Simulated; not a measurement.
# CrLi7Cl8, PBE: a self-consistent calculation at fixed positions

Program: an electronic-structure code (development build), plane waves with its own PAW datasets. The cell is a crystal's, with a point defect. It was generated, and needn't be a real material.

## Input

Lengths are in Å, energies in eV and positions fractional. Keys for the starting density, mixing and convergence are left out.

```yaml
crystal:
  lattice:
    - [0.0, 5.12231558, 5.12231558]
    - [5.12231558, 0.0, 5.12231558]
    - [5.12231558, 5.12231558, 0.0]
  atoms:
    - { symbol: Cr, position: [0.0, 0.0, 0.0], spin: 4.0 }
    - { symbol: Li, position: [0.0, 0.0, 0.5] }
    - { symbol: Li, position: [0.0, 0.5, 0.0] }
    - { symbol: Li, position: [0.0, 0.5, 0.5] }
    - { symbol: Li, position: [0.5, 0.0, 0.0] }
    - { symbol: Li, position: [0.5, 0.0, 0.5] }
    - { symbol: Li, position: [0.5, 0.5, 0.0] }
    - { symbol: Li, position: [0.5, 0.5, 0.5] }
    - { symbol: Cl, position: [0.25, 0.25, 0.25] }
    - { symbol: Cl, position: [0.250961662, 0.250961662, 0.749038338] }
    - { symbol: Cl, position: [0.250961662, 0.749038338, 0.250961662] }
    - { symbol: Cl, position: [0.250961662, 0.749038338, 0.749038338] }
    - { symbol: Cl, position: [0.749038338, 0.250961662, 0.250961662] }
    - { symbol: Cl, position: [0.749038338, 0.250961662, 0.749038338] }
    - { symbol: Cl, position: [0.749038338, 0.749038338, 0.250961662] }
    - { symbol: Cl, position: [0.75, 0.75, 0.75] }
kpoints:
  mp_grid: { grid: [3, 3, 3], shift: [0.0, 0.0, 0.0] }
magnetization:
  spin_polarized: true
scf:
  occupations: { method: fermi_dirac, width: 0.0274 }
hamiltonian:
  pseudopotentials: { kind: paw }
  xc: pbe
basis:
  ecutwfc: 420
total_charge: 1
```

## Result

- Free energy: -13477.8850 eV per cell, -842.3678 eV per atom (its zero depends on the PAW datasets)
- Energy extrapolated to zero smearing: -13477.8757 eV per cell
- Valence electrons: 90
- k-points at the start of the run: 4
- Spin: collinear
- Total spin moment of the cell: about 4.0 μB

Electrons near each atom are the smooth valence density's integral over a sphere (radii in Å: Cr 1.40, Li 1.40, Cl 1.28). The spheres may overlap, only waves up to 11 Å⁻¹ are summed, and the values aren't ionic charges. The spin moments are the program's own, from other spheres that don't overlap.

| Atom | Electrons | Spin moment, μB |
|---|---|---|
| Cr 1 | 12.81 | 3.53 |
| Li 2 | 2.64 | 0.00 |
| Li 3 | 2.64 | 0.00 |
| Li 4 | 2.64 | 0.00 |
| Li 5 | 2.64 | 0.00 |
| Li 6 | 2.64 | 0.00 |
| Li 7 | 2.64 | 0.00 |
| Li 8 | 2.63 | 0.01 |
| Cl 9 | 6.25 | 0.00 |
| Cl 10 | 6.25 | 0.00 |
| Cl 11 | 6.25 | 0.00 |
| Cl 12 | 6.25 | 0.00 |
| Cl 13 | 6.25 | 0.00 |
| Cl 14 | 6.25 | 0.00 |
| Cl 15 | 6.25 | 0.00 |
| Cl 16 | 6.25 | 0.00 |

Long-wave Fourier components of the smooth valence density, as its integral over the cell times exp(-iG·r), in electrons:

| h k l | d, Å | Re | Im |
|---|---|---|---|
| 0 0 1 | 5.915 | 9.60 | 0.00 |
| 0 1 0 | 5.915 | 9.60 | 0.00 |
| 1 0 0 | 5.915 | 9.60 | 0.00 |
| 1 1 1 | 5.915 | 9.60 | 0.00 |
| 0 1 1 | 5.122 | 9.31 | 0.00 |
| 1 0 1 | 5.122 | 9.31 | 0.00 |
| 1 1 0 | 5.122 | 9.31 | 0.00 |
| 0 1 -1 | 3.622 | 8.38 | 0.00 |
| 1 0 -1 | 3.622 | 8.38 | 0.00 |
| 1 1 2 | 3.622 | 8.38 | 0.00 |
| 1 2 1 | 3.622 | 8.38 | 0.00 |
| 1 -1 0 | 3.622 | 8.38 | 0.00 |
| 2 1 1 | 3.622 | 8.38 | 0.00 |
| 0 1 2 | 3.089 | 7.71 | 0.00 |

This state isn't known to be the ground state.
